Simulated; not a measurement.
# S4Yb2Li2, PBE +U: a self-consistent calculation at fixed positions

Program: an electronic-structure code (development build), plane waves with its own PAW datasets. The cell is a known structure type with other elements put in, at an estimated volume. It was generated, and needn't be a real material.

## Input

Lengths are in Å, energies in eV and positions fractional. Keys for the starting density, mixing and convergence are left out.

```yaml
crystal:
  lattice:
    - [1.85476106, 1.07084665, 6.32484684]
    - [-1.85476007, 3.21253996, 0.0]
    - [5.56428119, -1.07084665, -6.32484684]
  atoms:
    - { symbol: S, position: [0.02, 0.74, 0.24] }
    - { symbol: S, position: [0.52, 0.74, 0.74] }
    - { symbol: S, position: [0.48, 0.26, 0.26] }
    - { symbol: S, position: [0.98, 0.26, 0.76] }
    - { symbol: Yb, position: [0.0, 0.0, 0.0], spin: 1.0 }
    - { symbol: Yb, position: [0.5, 0.0, 0.5], spin: 1.0 }
    - { symbol: Li, position: [0.0, 0.5, 0.5] }
    - { symbol: Li, position: [0.5, 0.5, 0.0] }
kpoints:
  mp_grid: { grid: [4, 6, 3], shift: [0.5, 0.0, 0.5] }
magnetization:
  spin_polarized: true
scf:
  occupations: { method: fermi_dirac }
  lower_state_search: full
hamiltonian:
  pseudopotentials: { kind: paw }
  xc: pbe
  hubbard:
    projectors: all-electron-ortho-atomic
    sites: [{ species: Yb, l: f, u_eff: 4.91 }]
basis:
  ecutwfc: 420
```

## Result

- Free energy: -31617.9837 eV per cell, -3952.2480 eV per atom (its zero depends on the PAW datasets)
- Energy extrapolated to zero smearing: -31617.9613 eV per cell
- Valence electrons: 78
- k-points at the start of the run: 36 (the crystal's symmetry wasn't imposed)
- Spin: collinear
- Total spin moment of the cell: about 0.0 μB

Electrons near each atom are the smooth valence density's integral over a sphere (radii in Å: S 1.32, Yb 1.40, Li 1.40). The spheres may overlap, only waves up to 11 Å⁻¹ are summed, and the values aren't ionic charges. The spin moments are the program's own, from other spheres that don't overlap.

| Atom | Electrons | Spin moment, μB |
|---|---|---|
| S 1 | 5.53 | -0.01 |
| S 2 | 5.53 | 0.01 |
| S 3 | 5.53 | 0.01 |
| S 4 | 5.53 | -0.01 |
| Yb 5 | 22.24 | -0.86 |
| Yb 6 | 22.24 | 0.86 |
| Li 7 | 2.47 | 0.00 |
| Li 8 | 2.47 | 0.00 |

Long-wave Fourier components of the smooth valence density, as its integral over the cell times exp(-iG·r), in electrons:

| h k l | d, Å | Re | Im |
|---|---|---|---|
| 1 0 -1 | 6.325 | 41.8 | 0.00 |
| 0 1 0 | 3.167 | 29.1 | 0.00 |
| 1 0 1 | 3.167 | 29.1 | 0.00 |
| 0 1 -2 | 3.167 | 29.1 | 0.00 |
| 2 0 -2 | 3.162 | 26.4 | 0.00 |
| 1 1 -1 | 3.043 | 25.6 | 0.00 |
| 0 0 2 | 3.043 | 25.6 | 0.00 |
| 1 -1 1 | 3.043 | 25.6 | 0.00 |
| 1 -1 -1 | 2.660 | 41.8 | 0.00 |
| 2 0 0 | 2.660 | 41.8 | 0.00 |
| 1 1 -3 | 2.660 | 41.8 | 0.00 |
| 2 1 -2 | 2.452 | 22.8 | 0.00 |
| 1 0 -3 | 2.452 | 22.8 | 0.00 |
| 2 -1 0 | 2.452 | 22.8 | 0.00 |

This state isn't known to be the ground state.
